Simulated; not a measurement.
# NiSnF6, r2SCAN: a self-consistent calculation at fixed positions

Program: an electronic-structure code (development build), plane waves with its own PAW datasets. The cell is strained, with displaced atoms. It was generated, and needn't be a real material.

## Input

Lengths are in Å, energies in eV and positions fractional. Keys for the starting density, mixing and convergence are left out.

```yaml
crystal:
  lattice:
    - [2.543852, 4.413152, 0.034375]
    - [-2.607971, 4.450171, -0.004747]
    - [-2.551762, 1.510959, 4.582489]
  atoms:
    - { symbol: Ni, position: [0.522527, 0.005055, 0.497314] }
    - { symbol: Sn, position: [0.981037, 0.007643, 0.005739] }
    - { symbol: F, position: [0.42737, 0.552778, 0.233818] }
    - { symbol: F, position: [0.99872, 0.189272, 0.236055] }
    - { symbol: F, position: [0.814547, 0.790384, 0.222101] }
    - { symbol: F, position: [0.575001, 0.432708, 0.761957] }
    - { symbol: F, position: [0.956347, 0.828153, 0.765558] }
    - { symbol: F, position: [0.196259, 0.230929, 0.72509] }
kpoints:
  mp_grid: { grid: [4, 5, 4], shift: [0.5, 0.0, 0.5] }
magnetization:
  spin_polarized: true
scf:
  occupations: { method: gaussian, width: 0.2264 }
hamiltonian:
  pseudopotentials: { kind: paw }
  xc: r2scan
basis:
  ecutwfc: 500
```

## Result

- Free energy: -16742.3466 eV per cell, -2092.7933 eV per atom (its zero depends on the PAW datasets)
- Energy extrapolated to zero smearing: -16742.3466 eV per cell
- Valence electrons: 74
- k-points at the start of the run: 40
- Spin: collinear
- Total spin moment of the cell: about 2.0 μB

Electrons near each atom are the smooth valence density's integral over a sphere (radii in Å: Ni 1.38, Sn 1.40, F 0.96). The spheres may overlap, only waves up to 11 Å⁻¹ are summed, and the values aren't ionic charges. The spin moments are the program's own, from other spheres that don't overlap.

| Atom | Electrons | Spin moment, μB |
|---|---|---|
| Ni 1 | 16.45 | 1.77 |
| Sn 2 | 13.40 | 0.00 |
| F 3 | 6.71 | 0.04 |
| F 4 | 6.76 | 0.02 |
| F 5 | 6.87 | 0.02 |
| F 6 | 6.76 | 0.02 |
| F 7 | 6.75 | 0.04 |
| F 8 | 6.70 | 0.04 |

Long-wave Fourier components of the smooth valence density, as the integral over the cell of the density times exp(-iG·r), in electrons:

| h k l | d, Å | Re | Im |
|---|---|---|---|
| 0 0 1 | 4.597 | -2.52 | -0.56 |
| 0 1 1 | 4.250 | -0.01 | 1.50 |
| 1 0 0 | 4.234 | 0.69 | 4.96 |
| 1 1 0 | 4.210 | 0.83 | 5.15 |
| 0 1 0 | 3.775 | 19.8 | -1.89 |
| 1 1 1 | 3.739 | 20.8 | -2.35 |
| 1 0 -1 | 3.697 | 19.4 | 1.71 |
| 1 0 1 | 2.742 | 23.9 | 0.21 |
| 0 1 2 | 2.720 | 22.5 | -0.23 |
| 1 1 -1 | 2.712 | 24.5 | 0.79 |
| 1 2 1 | 2.579 | 6.42 | -2.43 |
| 1 -1 -1 | 2.575 | 6.55 | -1.46 |
| 2 1 0 | 2.547 | 3.85 | -1.31 |
| 0 1 -1 | 2.359 | -9.68 | 2.05 |

This state isn't known to be the ground state.
